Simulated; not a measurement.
# PrCuGe3, a composed functional: a self-consistent calculation at fixed positions

Program: an electronic-structure code (development build), plane waves with its own PAW datasets. The cell is a known structure type with other elements put in, then strained and with its atoms displaced. It was generated, and needn't be a real material.

## Input

Lengths are in Å, energies in eV and positions fractional. Keys for the starting density, mixing and convergence are left out.

```yaml
crystal:
  lattice:
    - [0.002543, 3.997383, 0.027213]
    - [4.236914, 0.002543, 0.038319]
    - [2.071984, 1.966057, -5.084912]
  atoms:
    - { symbol: Pr, position: [0.147734, 0.145563, 0.699657] }
    - { symbol: Cu, position: [0.517223, 0.520411, 0.966216] }
    - { symbol: Ge, position: [0.897228, 0.395023, 0.203787] }
    - { symbol: Ge, position: [0.401594, 0.888365, 0.201726] }
    - { symbol: Ge, position: [0.742476, 0.741162, 0.508764] }
kpoints:
  mp_grid: { grid: [5, 5, 4], shift: [0.0, 0.5, 0.0] }
magnetization:
  spin_polarized: false
scf:
  occupations: { method: methfessel_paxton, width: 0.1411 }
  lower_state_search: "off"
hamiltonian:
  pseudopotentials: { kind: paw }
  xc:
    exchange: { pbe: { weight: 1.0, kappa: 1.047, mu: 0.1636 } }
    correlation: { pbe: { weight: 1.0, beta: 0.0755 } }
basis:
  ecutwfc: 420
```

## Result

- Free energy: -26277.3152 eV per cell, -5255.4630 eV per atom (its zero depends on the PAW datasets)
- Energy extrapolated to zero smearing: -26277.3160 eV per cell
- Valence electrons: 74
- k-points at the start of the run: 51
- Spin: not polarised

Electrons near each atom are the smooth valence density's integral over a sphere (radii in Å: Pr 1.40, Cu 1.40, Ge 1.40). The spheres may overlap, only waves up to 11 Å⁻¹ are summed, and the values aren't ionic charges.

| Atom | Electrons |
|---|---|
| Pr 1 | 10.52 |
| Cu 2 | 19.02 |
| Ge 3 | 13.15 |
| Ge 4 | 13.15 |
| Ge 5 | 13.27 |

Long-wave Fourier components of the smooth valence density, as its integral over the cell times exp(-iG·r), in electrons:

| h k l | d, Å | Re | Im |
|---|---|---|---|
| 0 0 1 | 5.117 | 8.85 | -9.78 |
| 0 1 0 | 3.940 | -12.2 | 7.34 |
| 0 1 1 | 3.889 | -11.4 | -5.54 |
| 1 0 0 | 3.740 | -12.1 | 6.92 |
| 1 0 1 | 3.706 | -11.6 | -6.38 |
| 1 1 1 | 2.909 | 10.1 | -0.39 |
| 1 -1 0 | 2.906 | 10.2 | 1.06 |
| 0 1 -1 | 2.681 | -16.6 | -6.01 |
| 0 1 2 | 2.633 | -16.3 | 6.00 |
| 1 0 -1 | 2.612 | -16.5 | -6.11 |
| 1 0 2 | 2.578 | -16.4 | 5.87 |
| 0 0 2 | 2.558 | 3.03 | -7.77 |
| 1 1 0 | 2.553 | -1.29 | -25.0 |
| 1 -1 1 | 2.530 | -1.23 | 24.4 |

This state isn't known to be the ground state.
